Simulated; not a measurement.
# Ir4Sb12, a composed functional: a self-consistent calculation at fixed positions

Program: an electronic-structure code (development build), plane waves with its own PAW datasets. The cell matches entry 9015123 of the Crystallography Open Database, at 1.010 times its volume per atom.

## Input

Lengths are in Å, energies in eV and positions fractional. Keys for the starting density, mixing and convergence are left out.

```yaml
crystal:
  lattice:
    - [-4.64239, 4.64239, 4.64239]
    - [4.64239, -4.64239, 4.64239]
    - [4.64239, 4.64239, -4.64239]
  atoms:
    - { symbol: Ir, position: [0.5, 0.5, 0.5] }
    - { symbol: Ir, position: [0.0, 0.0, 0.5] }
    - { symbol: Ir, position: [0.5, 0.0, 0.0] }
    - { symbol: Ir, position: [0.0, 0.5, 0.0] }
    - { symbol: Sb, position: [0.4945, 0.1538, 0.3407] }
    - { symbol: Sb, position: [0.8131, 0.1538, 0.6593] }
    - { symbol: Sb, position: [0.5055, 0.8462, 0.6593] }
    - { symbol: Sb, position: [0.1869, 0.8462, 0.3407] }
    - { symbol: Sb, position: [0.3407, 0.4945, 0.1538] }
    - { symbol: Sb, position: [0.6593, 0.8131, 0.1538] }
    - { symbol: Sb, position: [0.6593, 0.5055, 0.8462] }
    - { symbol: Sb, position: [0.3407, 0.1869, 0.8462] }
    - { symbol: Sb, position: [0.1538, 0.3407, 0.4945] }
    - { symbol: Sb, position: [0.1538, 0.6593, 0.8131] }
    - { symbol: Sb, position: [0.8462, 0.6593, 0.5055] }
    - { symbol: Sb, position: [0.8462, 0.3407, 0.1869] }
kpoints:
  mp_grid: { grid: [3, 3, 3], shift: [0.0, 0.0, 0.0] }
magnetization:
  spin_polarized: false
scf:
  occupations: { method: methfessel_paxton, width: 0.0796 }
  lower_state_search: "off"
hamiltonian:
  pseudopotentials: { kind: paw }
  xc:
    exchange: { pbe: { weight: 1.0, kappa: 0.885, mu: 0.1473 } }
    correlation: lda
basis:
  ecutwfc: 420
```

## Result

- Free energy: -125406.3186 eV per cell, -7837.8949 eV per atom (its zero depends on the PAW datasets)
- Energy extrapolated to zero smearing: -125406.3181 eV per cell
- Valence electrons: 248
- k-points at the start of the run: 4
- Spin: not polarised

Electrons near each atom are the smooth valence density's integral over a sphere (radii in Å: Ir 1.40, Sb 1.40). The spheres may overlap, only waves up to 11 Å⁻¹ are summed, and the values aren't ionic charges.

| Atom | Electrons |
|---|---|
| Ir 1 | 16.23 |
| Ir 2 | 16.23 |
| Ir 3 | 16.23 |
| Ir 4 | 16.23 |
| Sb 5 | 13.23 |
| Sb 6 | 13.23 |
| Sb 7 | 13.23 |
| Sb 8 | 13.23 |
| Sb 9 | 13.23 |
| Sb 10 | 13.23 |
| Sb 11 | 13.23 |
| Sb 12 | 13.23 |
| Sb 13 | 13.23 |
| Sb 14 | 13.23 |
| Sb 15 | 13.23 |
| Sb 16 | 13.23 |

Long-wave Fourier components of the smooth valence density, as its integral over the cell times exp(-iG·r), in electrons:

| h k l | d, Å | Re | Im |
|---|---|---|---|
| 0 0 1 | 6.565 | -14.6 | 0.00 |
| 0 1 0 | 6.565 | -14.6 | 0.00 |
| 0 1 -1 | 6.565 | -14.6 | 0.00 |
| 1 0 0 | 6.565 | -14.6 | 0.00 |
| 1 0 -1 | 6.565 | -14.6 | 0.00 |
| 1 -1 0 | 6.565 | -14.6 | 0.00 |
| 1 1 -1 | 4.642 | -43.5 | 0.00 |
| 1 -1 1 | 4.642 | -43.5 | 0.00 |
| 1 -1 -1 | 4.642 | -43.5 | 0.00 |
| 0 2 -1 | 3.791 | -14.9 | 0.00 |
| 1 0 -2 | 3.791 | -14.9 | 0.00 |
| 1 1 -2 | 3.791 | -14.9 | 0.00 |
| 1 -2 0 | 3.791 | -14.9 | 0.00 |
| 1 -2 1 | 3.791 | -14.9 | 0.00 |

This state isn't known to be the ground state.
